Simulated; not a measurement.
# B3C2Y2, PBE: a self-consistent calculation at fixed positions

Program: an electronic-structure code (development build), plane waves with its own PAW datasets. The cell is strained, with displaced atoms. It was generated, and needn't be a real material.

## Input

Lengths are in Å, energies in eV and positions fractional. Keys for the starting density, mixing and convergence are left out.

```yaml
crystal:
  lattice:
    - [3.390688, -0.096775, -0.037227]
    - [1.890954, -6.559191, -0.007211]
    - [0.039698, 0.006016, -3.623664]
  atoms:
    - { symbol: B, position: [0.004461, 0.00103, 0.005018] }
    - { symbol: C, position: [0.09838, 0.796404, 0.995959] }
    - { symbol: C, position: [0.888588, 0.210476, 0.00319] }
    - { symbol: B, position: [0.222362, 0.563041, 0.001734] }
    - { symbol: B, position: [0.777155, 0.432929, 0.005231] }
    - { symbol: "Y", position: [0.36582, 0.267469, 0.486886] }
    - { symbol: "Y", position: [0.632267, 0.725035, 0.507748] }
kpoints:
  mp_grid: { grid: [6, 3, 5], shift: [0.5, 0.5, 0.5] }
magnetization:
  spin_polarized: false
scf:
  occupations: { method: fermi_dirac, width: 0.0475 }
  lower_state_search: "off"
hamiltonian:
  pseudopotentials: { kind: paw }
  xc: pbe
basis:
  ecutwfc: 420
```

## Result

- Free energy: -8669.7893 eV per cell, -1238.5413 eV per atom (its zero depends on the PAW datasets)
- Energy extrapolated to zero smearing: -8669.7780 eV per cell
- Valence electrons: 39
- k-points at the start of the run: 45
- Spin: not polarised

Electrons near each atom are the smooth valence density's integral over a sphere (radii in Å: B 1.15, C 1.06, Y 1.40). The spheres may overlap, only waves up to 11 Å⁻¹ are summed, and the values aren't ionic charges.

| Atom | Electrons |
|---|---|
| B 1 | 4.17 |
| C 2 | 4.45 |
| C 3 | 4.50 |
| B 4 | 3.39 |
| B 5 | 3.53 |
| Y 6 | 9.15 |
| Y 7 | 9.14 |

Long-wave Fourier components of the smooth valence density, as its integral over the cell times exp(-iG·r), in electrons:

| h k l | d, Å | Re | Im |
|---|---|---|---|
| 0 1 0 | 6.503 | -2.74 | -0.17 |
| 0 0 1 | 3.623 | -1.68 | -0.34 |
| 1 1 0 | 3.324 | -0.88 | -0.18 |
| 0 2 0 | 3.251 | -11.9 | -0.28 |
| 1 0 0 | 3.231 | -1.40 | 0.09 |
| 0 1 -1 | 3.171 | 2.60 | -0.09 |
| 0 1 1 | 3.159 | 0.86 | -0.03 |
| 1 2 0 | 2.748 | 6.19 | 0.34 |
| 1 -1 0 | 2.595 | 5.68 | -0.23 |
| 1 1 1 | 2.475 | 10.2 | 0.25 |
| 1 0 1 | 2.438 | 9.32 | 0.21 |
| 0 2 -1 | 2.425 | 6.60 | 0.47 |
| 1 1 -1 | 2.425 | 9.18 | 0.11 |
| 0 2 1 | 2.414 | 6.75 | 0.61 |

This state isn't known to be the ground state.
